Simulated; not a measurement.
# Co6Yb2B4, a composed functional: a self-consistent calculation at fixed positions

Program: an electronic-structure code (development build), plane waves with its own PAW datasets. The cell is a slab in vacuum. It was generated, and needn't be a real material.

## Input

Lengths are in Å, energies in eV and positions fractional. Keys for the starting density, mixing and convergence are left out.

```yaml
crystal:
  lattice:
    - [4.904384, 0.0, 0.0]
    - [-2.439464, 4.249833, 0.0]
    - [0.0, 0.0, 21.50175626]
  atoms:
    - { symbol: Co, position: [0.49281, 0.960639, 0.4557447] }
    - { symbol: Co, position: [0.500218, 0.016188, 0.60150276] }
    - { symbol: Co, position: [0.50755, 0.478995, 0.47248365] }
    - { symbol: Co, position: [0.493319, 0.510244, 0.60108503] }
    - { symbol: Co, position: [0.019917, 0.532953, 0.46161985] }
    - { symbol: Co, position: [0.007924, 0.492792, 0.60468346] }
    - { symbol: Yb, position: [0.976517, 0.974351, 0.40026365] }
    - { symbol: Yb, position: [0.009829, 0.008566, 0.53132474] }
    - { symbol: B, position: [0.347018, 0.673795, 0.39859858] }
    - { symbol: B, position: [0.334599, 0.636737, 0.52944242] }
    - { symbol: B, position: [0.645755, 0.319523, 0.39531655] }
    - { symbol: B, position: [0.639142, 0.300876, 0.53756001] }
kpoints:
  mp_grid: { grid: [4, 4, 1], shift: [0.0, 0.5, 0.0] }
magnetization:
  spin_polarized: false
scf:
  occupations: { method: cold, width: 0.2435 }
  lower_state_search: "off"
hamiltonian:
  pseudopotentials: { kind: paw }
  xc: { exchange: b88, correlation: lda }
efield:
  axis: 3
  dipole_correction: true
  amplitude: -0.234
basis:
  ecutwfc: 420
```

## Result

- Free energy: -59436.1913 eV per cell, -4953.0159 eV per atom (its zero depends on the PAW datasets)
- Energy extrapolated to zero smearing: -59436.4081 eV per cell
- Valence electrons: 162
- k-points at the start of the run: 8
- Spin: not polarised

Electrons near each atom are the smooth valence density's integral over a sphere (radii in Å: Co 1.39, Yb 1.40, B 1.15). The spheres may overlap, only waves up to 11 Å⁻¹ are summed, and the values aren't ionic charges.

| Atom | Electrons |
|---|---|
| Co 1 | 17.85 |
| Co 2 | 17.04 |
| Co 3 | 17.75 |
| Co 4 | 17.04 |
| Co 5 | 17.57 |
| Co 6 | 16.83 |
| Yb 7 | 22.27 |
| Yb 8 | 22.30 |
| B 9 | 3.13 |
| B 10 | 3.32 |
| B 11 | 2.64 |
| B 12 | 3.31 |

Long-wave Fourier components of the smooth valence density, as its integral over the cell times exp(-iG·r), in electrons:

| h k l | d, Å | Re | Im |
|---|---|---|---|
| 0 0 1 | 21.502 | -143 | 7.27 |
| 0 0 2 | 10.751 | 93.5 | -9.44 |
| 0 0 3 | 7.167 | -33.9 | 3.92 |
| 0 0 4 | 5.375 | -14.2 | 8.09 |
| 0 0 5 | 4.300 | 37.0 | -22.2 |
| 1 0 0 | 4.253 | 4.61 | -1.70 |
| 0 1 0 | 4.250 | 5.63 | 5.06 |
| 1 -1 0 | 4.242 | 6.29 | 0.37 |
| 1 0 1 | 4.173 | -2.02 | -9.72 |
| 1 0 -1 | 4.173 | -6.31 | 13.5 |
| 0 1 1 | 4.169 | -0.90 | -17.9 |
| 0 1 -1 | 4.169 | -9.35 | 8.76 |
| 1 -1 1 | 4.162 | -7.36 | -10.7 |
| 1 -1 -1 | 4.162 | -5.51 | 10.4 |

This state isn't known to be the ground state.
